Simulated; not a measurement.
# Al2ZnSe4, PBE with spin-orbit coupling: a self-consistent calculation at fixed positions

Program: an electronic-structure code (development build), plane waves with its own PAW datasets. The cell is a known structure type with other elements put in, at an estimated volume. It was generated, and needn't be a real material.

## Input

Lengths are in Å, energies in eV and positions fractional. Keys for the starting density, mixing and convergence are left out.

```yaml
crystal:
  lattice:
    - [0.0, 5.546518, 0.0]
    - [5.546518, 0.0, 0.0]
    - [2.773259, 2.773259, -5.21808]
  atoms:
    - { symbol: Al, position: [0.75, 0.25, 0.5] }
    - { symbol: Zn, position: [0.0, 0.0, 0.0] }
    - { symbol: Se, position: [0.403, 0.413, 0.724] }
    - { symbol: Se, position: [0.587, 0.127, 0.276] }
    - { symbol: Se, position: [0.873, 0.863, 0.724] }
    - { symbol: Se, position: [0.137, 0.597, 0.276] }
    - { symbol: Al, position: [0.5, 0.5, 0.0] }
kpoints:
  mp_grid: { grid: [4, 4, 4], shift: [0.0, 0.0, 0.5] }
magnetization:
  noncollinear: true
  spin_orbit: true
scf:
  occupations: { method: cold, width: 0.015 }
hamiltonian:
  pseudopotentials: { kind: paw_fr }
  xc: pbe
basis:
  ecutwfc: 420
```

## Result

- Free energy: -26276.3493 eV per cell, -3753.7642 eV per atom (its zero depends on the PAW datasets)
- Energy extrapolated to zero smearing: -26276.3493 eV per cell
- Valence electrons: 82
- k-points at the start of the run: 12
- Spin: spinor wavefunctions, with every site's spin moment under 0.01 μB

Electrons near each atom are the smooth valence density's integral over a sphere (radii in Å: Al 1.40, Zn 1.40, Se 1.40). The spheres may overlap, only waves up to 11 Å⁻¹ are summed, and the values aren't ionic charges.

| Atom | Electrons |
|---|---|
| Al 1 | 2.56 |
| Zn 2 | 11.12 |
| Se 3 | 15.22 |
| Se 4 | 15.22 |
| Se 5 | 15.22 |
| Se 6 | 15.22 |
| Al 7 | 2.55 |

Long-wave Fourier components of the smooth valence density, as its integral over the cell times exp(-iG·r), in electrons:

| h k l | d, Å | Re | Im |
|---|---|---|---|
| 0 0 1 | 5.218 | 1.34 | 0.00 |
| 0 1 0 | 4.898 | 4.23 | -0.21 |
| 0 1 1 | 4.898 | 4.23 | 0.21 |
| 1 0 0 | 4.898 | 4.23 | 0.21 |
| 1 0 1 | 4.898 | 4.23 | -0.21 |
| 1 1 1 | 3.922 | 10.1 | 0.00 |
| 1 -1 0 | 3.922 | 10.1 | 0.00 |
| 1 1 0 | 3.135 | 9.64 | 43.7 |
| 1 1 2 | 3.135 | 9.64 | -43.7 |
| 1 -1 1 | 3.135 | 9.64 | 43.7 |
| 1 -1 -1 | 3.135 | 9.64 | -43.7 |
| 0 1 2 | 2.947 | 12.5 | -1.01 |
| 0 1 -1 | 2.947 | 12.5 | 1.01 |
| 1 0 2 | 2.947 | 12.5 | 1.01 |

This state isn't known to be the ground state.
